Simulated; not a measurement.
# Dy2Ru6B4, PBE: a self-consistent calculation at fixed positions

Program: an electronic-structure code (development build), plane waves with its own PAW datasets. The cell matches entry 1510662 of the Crystallography Open Database, at 1.032 times its volume per atom.

## Input

Lengths are in Å, energies in eV and positions fractional. Keys for the starting density, mixing and convergence are left out.

```yaml
crystal:
  lattice:
    - [5.54199703, 0.0, 0.0]
    - [-5.54199703, 9.59902177, 0.0]
    - [0.0, 0.0, 3.04228862]
  atoms:
    - { symbol: Dy, position: [0.0, 0.0, 0.0], spin: 5.0 }
    - { symbol: Dy, position: [0.0, 0.5, 0.0], spin: -5.0 }
    - { symbol: Ru, position: [0.5, 0.0, 0.5], spin: 2.0 }
    - { symbol: Ru, position: [0.5, 0.5, 0.5], spin: -2.0 }
    - { symbol: Ru, position: [0.5, 0.25, 0.5], spin: 2.0 }
    - { symbol: Ru, position: [0.5, 0.75, 0.5], spin: -2.0 }
    - { symbol: Ru, position: [0.0, 0.25, 0.5], spin: 2.0 }
    - { symbol: Ru, position: [0.0, 0.75, 0.5], spin: -2.0 }
    - { symbol: B, position: [0.3333, 0.33335, 0.0], spin: 0.0 }
    - { symbol: B, position: [0.3333, 0.83335, 0.0], spin: 0.0 }
    - { symbol: B, position: [0.6666, 0.16665, 0.0], spin: 0.0 }
    - { symbol: B, position: [0.6666, 0.66665, 0.0], spin: 0.0 }
kpoints:
  mp_grid: { grid: [4, 2, 6], shift: [0.0, 0.0, 0.0] }
magnetization:
  spin_polarized: true
scf:
  occupations: { method: fermi_dirac }
hamiltonian:
  pseudopotentials: { kind: paw }
  xc: pbe
basis:
  ecutwfc: 420
```

## Result

- Free energy: -57111.8908 eV per cell, -4759.3242 eV per atom (its zero depends on the PAW datasets)
- Energy extrapolated to zero smearing: -57111.6386 eV per cell
- Valence electrons: 148
- k-points at the start of the run: 28 (the crystal's symmetry wasn't imposed)
- Spin: collinear
- Total spin moment of the cell: about 0.0 μB

Electrons near each atom are the smooth valence density's integral over a sphere (radii in Å: Dy 1.40, Ru 1.40, B 1.15). The spheres may overlap, only waves up to 11 Å⁻¹ are summed, and the values aren't ionic charges. The spin moments are the program's own, from other spheres that don't overlap.

| Atom | Electrons | Spin moment, μB |
|---|---|---|
| Dy 1 | 17.85 | 4.78 |
| Dy 2 | 17.85 | -4.78 |
| Ru 3 | 15.45 | 0.03 |
| Ru 4 | 15.45 | -0.03 |
| Ru 5 | 15.45 | 0.00 |
| Ru 6 | 15.45 | 0.00 |
| Ru 7 | 15.45 | 0.00 |
| Ru 8 | 15.45 | 0.00 |
| B 9 | 3.09 | 0.00 |
| B 10 | 3.09 | 0.00 |
| B 11 | 3.09 | 0.00 |
| B 12 | 3.09 | 0.00 |

Long-wave Fourier components of the smooth valence density, as its integral over the cell times exp(-iG·r), in electrons:

| h k l | d, Å | Re | Im |
|---|---|---|---|
| 0 2 0 | 4.800 | 2.01 | 0.00 |
| 1 0 0 | 4.800 | 2.00 | 0.00 |
| 1 -2 0 | 4.800 | 2.00 | 0.00 |
| 0 0 1 | 3.042 | -27.6 | 0.00 |
| 1 2 0 | 2.771 | 10.2 | 0.00 |
| 1 -4 0 | 2.771 | 10.2 | 0.00 |
| 2 -2 0 | 2.771 | 10.2 | 0.00 |
| 0 2 1 | 2.570 | 36.5 | 0.00 |
| 0 2 -1 | 2.570 | 36.5 | 0.00 |
| 1 0 1 | 2.570 | 36.5 | 0.00 |
| 1 0 -1 | 2.570 | 36.5 | 0.00 |
| 1 -2 1 | 2.570 | 36.5 | 0.00 |
| 1 -2 -1 | 2.570 | 36.5 | 0.00 |
| 0 4 0 | 2.400 | 64.1 | 0.00 |

This state isn't known to be the ground state. An open f shell has many self-consistent states, and a run often ends in a higher one.
